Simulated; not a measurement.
# ClC, a composed functional: a self-consistent calculation at fixed positions

Program: an electronic-structure code (development build), plane waves with its own PAW datasets. The system is an isolated atom, molecule or cluster in a periodic box.

## Input

Lengths are in Å, energies in eV and positions fractional. Keys for the starting density, mixing and convergence are left out.

```yaml
crystal:
  lattice:
    - [8.946183, 0.0, 0.0]
    - [0.0, 8.946183, 0.0]
    - [0.0, 0.0, 8.946183]
  atoms:
    - { symbol: Cl, position: [0.5, 0.5, 0.398630584], spin: 1.0 }
    - { symbol: C, position: [0.5, 0.5, 0.601369416] }
kpoints:
  mp_grid: { grid: [1, 1, 1], shift: [0, 0, 0] }
magnetization:
  spin_polarized: true
scf:
  occupations: { method: fermi_dirac }
hamiltonian:
  pseudopotentials: { kind: paw }
  xc: { preset: r2scan0, exx: 0.158 }
basis:
  ecutwfc: 500
```

## Result

- Free energy: -1330.1865 eV per cell, -665.0933 eV per atom (its zero depends on the PAW datasets)
- Energy extrapolated to zero smearing: -1330.1865 eV per cell
- Valence electrons: 11
- k-points at the start of the run: 1
- Spin: collinear
- Total spin moment of the cell: about 1.0 μB

Electrons near each atom are the smooth valence density's integral over a sphere (radii in Å: Cl 1.28, C 1.06). The spheres may overlap, only waves up to 11 Å⁻¹ are summed, and the values aren't ionic charges. The spin moments are the program's own, from other spheres that don't overlap.

| Atom | Electrons | Spin moment, μB |
|---|---|---|
| Cl 1 | 6.24 | 0.04 |
| C 2 | 3.17 | 0.53 |

Long-wave Fourier components of the smooth valence density, as its integral over the cell times exp(-iG·r), in electrons:

| h k l | d, Å | Re | Im |
|---|---|---|---|
| 0 0 1 | 8.946 | -8.14 | -1.59 |
| 0 1 0 | 8.946 | -10.1 | 0.00 |
| 1 0 0 | 8.946 | -10.2 | 0.00 |
| 0 1 1 | 6.326 | 7.49 | 1.44 |
| 0 1 -1 | 6.326 | 7.49 | -1.44 |
| 1 0 1 | 6.326 | 7.53 | 1.43 |
| 1 0 -1 | 6.326 | 7.53 | -1.43 |
| 1 1 0 | 6.326 | 9.31 | 0.00 |
| 1 -1 0 | 6.326 | 9.42 | 0.00 |
| 1 1 1 | 5.165 | -6.90 | -1.32 |
| 1 1 -1 | 5.165 | -6.90 | 1.32 |
| 1 -1 1 | 5.165 | -6.98 | -1.28 |
| 1 -1 -1 | 5.165 | -6.98 | 1.28 |
| 0 0 2 | 4.473 | 2.26 | 2.07 |

This state isn't known to be the ground state.
